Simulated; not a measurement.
# O2Na5NiS, LDA: a self-consistent calculation at fixed positions

Program: an electronic-structure code (development build), plane waves with its own PAW datasets. The cell is a crystal's, with a point defect. It was generated, and needn't be a real material.

## Input

Lengths are in Å, energies in eV and positions fractional. Keys for the starting density, mixing and convergence are left out.

```yaml
crystal:
  lattice:
    - [4.598431, 0.032217, -0.024887]
    - [0.032217, 4.680759, -0.017151]
    - [-0.04422, -0.030474, 8.104384]
  atoms:
    - { symbol: O, position: [0.014412, 0.99543, 0.220842] }
    - { symbol: O, position: [0.004035, 0.999553, 0.78335] }
    - { symbol: Na, position: [0.00156, 0.498938, 0.257052] }
    - { symbol: Ni, position: [0.49772, 0.002698, 0.257043] }
    - { symbol: Na, position: [0.001627, 0.506976, 0.743666] }
    - { symbol: Na, position: [0.482719, 0.000277, 0.743726] }
    - { symbol: S, position: [0.5004, 0.502362, 0.506878] }
    - { symbol: Na, position: [0.990063, 0.995695, 0.494713] }
    - { symbol: Na, position: [0.00545, 0.002413, 0.000463] }
kpoints:
  mp_grid: { grid: [4, 4, 3], shift: [0.5, 0.5, 0.5] }
magnetization:
  spin_polarized: false
scf:
  occupations: { method: fermi_dirac }
  lower_state_search: "off"
hamiltonian:
  pseudopotentials: { kind: paw }
  xc: lda
basis:
  ecutwfc: 420
```

## Result

- Free energy: -15086.2610 eV per cell, -1676.2512 eV per atom (its zero depends on the PAW datasets)
- Energy extrapolated to zero smearing: -15086.1293 eV per cell
- Valence electrons: 81
- k-points at the start of the run: 24
- Spin: not polarised

Electrons near each atom are the smooth valence density's integral over a sphere (radii in Å: O 0.95, Na 1.40, Ni 1.38, S 1.32). The spheres may overlap, only waves up to 11 Å⁻¹ are summed, and the values aren't ionic charges.

| Atom | Electrons |
|---|---|
| O 1 | 5.56 |
| O 2 | 5.62 |
| Na 3 | 8.33 |
| Ni 4 | 16.99 |
| Na 5 | 8.36 |
| Na 6 | 8.40 |
| S 7 | 5.12 |
| Na 8 | 8.43 |
| Na 9 | 9.76 |

Long-wave Fourier components of the smooth valence density, as its integral over the cell times exp(-iG·r), in electrons:

| h k l | d, Å | Re | Im |
|---|---|---|---|
| 0 0 1 | 8.104 | -5.12 | -8.78 |
| 0 1 0 | 4.680 | 30.4 | 0.34 |
| 1 0 0 | 4.598 | 13.9 | -1.62 |
| 0 1 -1 | 4.066 | 6.33 | 7.79 |
| 0 0 2 | 4.052 | -28.5 | 1.16 |
| 0 1 1 | 4.040 | 5.35 | -8.46 |
| 1 0 -1 | 4.018 | 6.10 | -8.36 |
| 1 0 1 | 3.981 | 6.56 | 6.75 |
| 1 1 0 | 3.303 | -8.14 | -0.49 |
| 1 -1 0 | 3.257 | -8.18 | -1.88 |
| 0 1 -2 | 3.075 | -4.86 | -1.55 |
| 1 1 -1 | 3.072 | 0.34 | -7.92 |
| 1 0 -2 | 3.056 | 9.18 | 1.40 |
| 0 1 2 | 3.052 | -4.63 | 1.51 |

This state isn't known to be the ground state.
